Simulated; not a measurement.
# Bi2Se4Sn, PBE with spin-orbit coupling: a self-consistent calculation at fixed positions

Program: an electronic-structure code (development build), plane waves with its own PAW datasets. The cell is a known structure type with other elements put in, then strained and with its atoms displaced. It was generated, and needn't be a real material.

## Input

Lengths are in Å, energies in eV and positions fractional. Keys for the starting density, mixing and convergence are left out.

```yaml
crystal:
  lattice:
    - [4.249106, 0.008365, -0.046543]
    - [-2.117308, 3.735045, 0.003941]
    - [-2.272241, 1.17024, 13.562078]
  atoms:
    - { symbol: Bi, position: [0.332757, 0.44782, 0.30745] }
    - { symbol: Bi, position: [0.590612, 0.424905, 0.714314] }
    - { symbol: Se, position: [0.174102, 0.895991, 0.435918] }
    - { symbol: Se, position: [0.888024, 0.177845, 0.565198] }
    - { symbol: Sn, position: [0.967643, 0.031781, 0.988168] }
    - { symbol: Se, position: [0.311921, 0.690764, 0.865067] }
    - { symbol: Se, position: [0.686954, 0.283889, 0.160087] }
kpoints:
  mp_grid: { grid: [5, 5, 2], shift: [0.0, 0.5, 0.5] }
magnetization:
  noncollinear: true
  spin_orbit: true
scf:
  occupations: { method: gaussian, width: 0.1968 }
hamiltonian:
  pseudopotentials: { kind: paw_fr }
  xc: pbe
basis:
  ecutwfc: 420
```

## Result

- Free energy: -52781.0781 eV per cell, -7540.1540 eV per atom (its zero depends on the PAW datasets)
- Energy extrapolated to zero smearing: -52781.0735 eV per cell
- Valence electrons: 108
- k-points at the start of the run: 25
- Spin: spinor wavefunctions, with every site's spin moment under 0.01 μB

Electrons near each atom are the smooth valence density's integral over a sphere (radii in Å: Bi 1.40, Se 1.40, Sn 1.40). The spheres may overlap, only waves up to 11 Å⁻¹ are summed, and the values aren't ionic charges.

| Atom | Electrons |
|---|---|
| Bi 1 | 12.72 |
| Bi 2 | 12.65 |
| Se 3 | 14.87 |
| Se 4 | 14.70 |
| Sn 5 | 11.95 |
| Se 6 | 14.92 |
| Se 7 | 14.81 |

Long-wave Fourier components of the smooth valence density, as the integral over the cell of the density times exp(-iG·r), in electrons:

| h k l | d, Å | Re | Im |
|---|---|---|---|
| 0 0 1 | 13.542 | -4.85 | 0.16 |
| 0 0 2 | 6.771 | 2.87 | 5.77 |
| 0 0 3 | 4.514 | -6.70 | 4.85 |
| 0 1 0 | 3.727 | -0.24 | -13.3 |
| 1 -1 -1 | 3.678 | 6.62 | 5.18 |
| 1 0 0 | 3.676 | 2.01 | -4.19 |
| 0 1 1 | 3.671 | -13.7 | 2.53 |
| 1 0 -1 | 3.656 | -4.46 | 5.56 |
| 1 -1 0 | 3.620 | -3.49 | 2.96 |
| 0 1 -1 | 3.521 | 5.63 | 6.41 |
| 1 -1 -2 | 3.482 | 6.19 | 2.99 |
| 1 0 1 | 3.450 | -8.42 | 4.12 |
| 1 0 -2 | 3.398 | -9.55 | -0.71 |
| 0 0 4 | 3.386 | -5.11 | 6.96 |

This state isn't known to be the ground state.
